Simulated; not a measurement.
# Sb4Te6, ωPBEh: a self-consistent calculation at fixed positions

Program: an electronic-structure code (development build), plane waves with its own PAW datasets. The cell is a known structure type with other elements put in, then strained and with its atoms displaced. It was generated, and needn't be a real material.

## Input

Lengths are in Å, energies in eV and positions fractional. Keys for the starting density, mixing and convergence are left out.

```yaml
crystal:
  lattice:
    - [-0.022738, 4.261398, 0.080718]
    - [7.341805, -2.171271, -0.216181]
    - [1.145378, -0.202523, -10.313953]
  atoms:
    - { symbol: Sb, position: [0.625185, 0.227563, 0.555192] }
    - { symbol: Sb, position: [0.340959, 0.77028, 0.45208] }
    - { symbol: Sb, position: [0.194658, 0.421818, 0.876274] }
    - { symbol: Sb, position: [0.820934, 0.603649, 0.140248] }
    - { symbol: Te, position: [0.041082, 0.0586, 0.718249] }
    - { symbol: Te, position: [0.952738, 0.936407, 0.281781] }
    - { symbol: Te, position: [0.768117, 0.579019, 0.654738] }
    - { symbol: Te, position: [0.224917, 0.447389, 0.334904] }
    - { symbol: Te, position: [0.372962, 0.749049, 0.967251] }
    - { symbol: Te, position: [0.633676, 0.250898, 0.026619] }
kpoints:
  mp_grid: { grid: [3, 2, 1], shift: [0, 0, 0] }
magnetization:
  spin_polarized: false
scf:
  occupations: { method: fermi_dirac }
hamiltonian:
  pseudopotentials: { kind: paw }
  xc: wpbeh
basis:
  ecutwfc: 420
```

## Result

The hybrid ran on the mesh above. Its free energy and density were then corrected to a 5×3×2 mesh, by adding the change that a PBE run showed between the two meshes.

- Free energy: -67827.6174 eV per cell, -6782.7617 eV per atom (its zero depends on the PAW datasets)
- Valence electrons: 156
- k-points at the start of the run: 4
- Spin: not polarised

Electrons near each atom are the smooth valence density's integral over a sphere (radii in Å: Sb 1.40, Te 1.40). The spheres may overlap, only waves up to 11 Å⁻¹ are summed, and the values aren't ionic charges.

| Atom | Electrons |
|---|---|
| Sb 1 | 12.93 |
| Sb 2 | 12.95 |
| Sb 3 | 13.05 |
| Sb 4 | 12.98 |
| Te 5 | 14.05 |
| Te 6 | 14.09 |
| Te 7 | 14.06 |
| Te 8 | 14.10 |
| Te 9 | 14.16 |
| Te 10 | 14.11 |

Long-wave Fourier components of the smooth valence density, as the integral over the cell of the density times exp(-iG·r), in electrons:

| h k l | d, Å | Re | Im |
|---|---|---|---|
| 0 0 1 | 10.278 | -0.23 | -0.33 |
| 0 1 0 | 7.266 | -18.6 | 4.40 |
| 0 1 1 | 6.347 | 4.55 | 0.22 |
| 0 1 -1 | 5.591 | -22.9 | -2.53 |
| 0 0 2 | 5.139 | 6.23 | -0.43 |
| 0 1 2 | 4.489 | -12.5 | -3.13 |
| 1 -1 0 | 4.094 | -2.03 | -0.62 |
| 1 0 0 | 4.080 | 4.53 | -1.00 |
| 0 1 -2 | 3.954 | -2.39 | -0.10 |
| 1 -1 -1 | 3.904 | -5.81 | 2.07 |
| 1 0 1 | 3.794 | -3.77 | -2.39 |
| 1 0 -1 | 3.791 | -2.67 | 2.51 |
| 1 -1 1 | 3.710 | -3.30 | 3.80 |
| 0 2 0 | 3.633 | -2.79 | -3.53 |

This state isn't known to be the ground state.
